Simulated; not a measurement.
# Cl6Ga2, a composed functional: a self-consistent calculation at fixed positions

Program: an electronic-structure code (development build), plane waves with its own PAW datasets. The cell is a slab in vacuum. It was generated, and needn't be a real material.

## Input

Lengths are in Å, energies in eV and positions fractional. Keys for the starting density, mixing and convergence are left out.

```yaml
crystal:
  lattice:
    - [6.55249, 0.0, 0.0]
    - [-3.529199, -5.976423, 0.0]
    - [0.0, 0.0, 14.903164]
  atoms:
    - { symbol: Cl, position: [0.254622, 0.762675, 0.268211] }
    - { symbol: Cl, position: [0.104377, 0.920015, 0.093105] }
    - { symbol: Cl, position: [0.66971, 0.081211, 0.113633] }
    - { symbol: Cl, position: [0.674396, 0.59568, 0.251959] }
    - { symbol: Cl, position: [0.265084, 0.509781, 0.067527] }
    - { symbol: Cl, position: [0.109813, 0.212679, 0.299835] }
    - { symbol: Ga, position: [0.360397, 0.817941, 0.129904] }
    - { symbol: Ga, position: [0.993005, 0.873095, 0.241999] }
kpoints:
  mp_grid: { grid: [3, 3, 1], shift: [0.0, 0.5, 0.0] }
magnetization:
  spin_polarized: false
scf:
  occupations: { method: fermi_dirac, width: 0.0202 }
  lower_state_search: "off"
hamiltonian:
  pseudopotentials: { kind: paw }
  xc: { exchange: r2scan, correlation: pbe }
basis:
  ecutwfc: 500
```

## Result

- Free energy: -14090.9033 eV per cell, -1761.3629 eV per atom (its zero depends on the PAW datasets)
- Energy extrapolated to zero smearing: -14090.9033 eV per cell
- Valence electrons: 68
- k-points at the start of the run: 5
- Spin: not polarised

Electrons near each atom are the smooth valence density's integral over a sphere (radii in Å: Cl 1.28, Ga 1.40). The spheres may overlap, only waves up to 11 Å⁻¹ are summed, and the values aren't ionic charges.

| Atom | Electrons |
|---|---|
| Cl 1 | 6.38 |
| Cl 2 | 6.33 |
| Cl 3 | 6.46 |
| Cl 4 | 6.38 |
| Cl 5 | 6.30 |
| Cl 6 | 6.21 |
| Ga 7 | 13.06 |
| Ga 8 | 12.51 |

Long-wave Fourier components of the smooth valence density, as its integral over the cell times exp(-iG·r), in electrons:

| h k l | d, Å | Re | Im |
|---|---|---|---|
| 0 0 1 | 14.903 | 23.4 | -53.0 |
| 0 0 2 | 7.452 | -22.5 | -24.5 |
| 0 1 0 | 5.976 | 14.0 | 22.1 |
| 1 -1 0 | 5.847 | -1.07 | -0.58 |
| 1 0 0 | 5.642 | 6.85 | -16.6 |
| 0 1 1 | 5.547 | 24.5 | -2.86 |
| 0 1 -1 | 5.547 | -12.9 | 20.9 |
| 1 -1 1 | 5.443 | -13.2 | 1.63 |
| 1 -1 -1 | 5.443 | -5.72 | 6.01 |
| 1 0 1 | 5.277 | -15.1 | -16.1 |
| 1 0 -1 | 5.277 | 6.11 | -0.66 |
| 0 0 3 | 4.968 | -6.00 | 2.40 |
| 0 1 2 | 4.662 | 6.47 | -20.4 |
| 0 1 -2 | 4.662 | -18.2 | -1.98 |

This state isn't known to be the ground state.
